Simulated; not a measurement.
# Ca2Au4O8F, r2SCAN: a self-consistent calculation at fixed positions

Program: an electronic-structure code (development build), plane waves with its own PAW datasets. The cell is a crystal's, with a point defect. It was generated, and needn't be a real material.

## Input

Lengths are in Å, energies in eV and positions fractional. Keys for the starting density, mixing and convergence are left out.

```yaml
crystal:
  lattice:
    - [-0.035292, 6.140399, 0.003559]
    - [6.140194, -0.035292, 0.007271]
    - [3.046352, 3.049569, -5.143226]
  atoms:
    - { symbol: Ca, position: [0.373265, 0.127047, 0.744318] }
    - { symbol: Ca, position: [0.625498, 0.87752, 0.24519] }
    - { symbol: Au, position: [0.496364, 0.493938, 0.008245] }
    - { symbol: Au, position: [0.99409, 0.501957, 0.500238] }
    - { symbol: Au, position: [0.000757, 0.498812, 0.002007] }
    - { symbol: Au, position: [0.997494, 0.995353, 0.50994] }
    - { symbol: O, position: [0.374106, 0.481596, 0.350533] }
    - { symbol: O, position: [0.989207, 0.286414, 0.846814] }
    - { symbol: O, position: [0.775224, 0.170118, 0.354065] }
    - { symbol: O, position: [0.668317, 0.874933, 0.845864] }
    - { symbol: O, position: [0.628925, 0.522314, 0.646431] }
    - { symbol: O, position: [0.028026, 0.727238, 0.147163] }
    - { symbol: O, position: [0.219163, 0.819124, 0.661318] }
    - { symbol: O, position: [0.329781, 0.124644, 0.151398] }
    - { symbol: F, position: [0.72543, 0.308082, 0.879756] }
kpoints:
  mp_grid: { grid: [4, 4, 4], shift: [0.0, 0.0, 0.0] }
magnetization:
  spin_polarized: false
scf:
  occupations: { method: fermi_dirac, width: 0.0862 }
  lower_state_search: "off"
hamiltonian:
  pseudopotentials: { kind: paw }
  xc: r2scan
basis:
  ecutwfc: 500
```

## Result

- Free energy: -61642.7115 eV per cell, -4109.5141 eV per atom (its zero depends on the PAW datasets)
- Energy extrapolated to zero smearing: -61642.6475 eV per cell
- Valence electrons: 151
- k-points at the start of the run: 36
- Spin: not polarised

Electrons near each atom are the smooth valence density's integral over a sphere (radii in Å: Ca 1.40, Au 1.40, O 0.95, F 0.96). The spheres may overlap, only waves up to 11 Å⁻¹ are summed, and the values aren't ionic charges.

| Atom | Electrons |
|---|---|
| Ca 1 | 8.38 |
| Ca 2 | 8.38 |
| Au 3 | 18.21 |
| Au 4 | 18.18 |
| Au 5 | 18.11 |
| Au 6 | 18.00 |
| O 7 | 5.62 |
| O 8 | 5.71 |
| O 9 | 5.61 |
| O 10 | 5.64 |
| O 11 | 5.65 |
| O 12 | 5.62 |
| O 13 | 5.64 |
| O 14 | 5.63 |
| F 15 | 6.96 |

Long-wave Fourier components of the smooth valence density, as its integral over the cell times exp(-iG·r), in electrons:

| h k l | d, Å | Re | Im |
|---|---|---|---|
| 0 1 0 | 5.279 | -23.1 | -5.66 |
| 1 0 0 | 5.276 | 19.4 | 6.09 |
| 1 0 1 | 5.271 | -25.2 | 3.98 |
| 0 1 1 | 5.268 | -18.1 | -5.03 |
| 0 0 1 | 5.149 | 4.40 | 4.63 |
| 1 -1 0 | 4.367 | -5.66 | -3.83 |
| 1 1 1 | 4.317 | 4.92 | 3.28 |
| 1 -1 1 | 3.332 | 4.89 | -4.42 |
| 1 -1 -1 | 3.329 | -12.6 | 1.75 |
| 1 1 0 | 3.312 | -1.69 | 0.39 |
| 1 1 2 | 3.304 | 8.58 | 4.23 |
| 2 0 1 | 3.070 | 7.45 | -6.43 |
| 0 2 1 | 3.070 | -14.9 | 1.01 |
| 0 1 -1 | 2.999 | -24.5 | -3.73 |

This state isn't known to be the ground state.
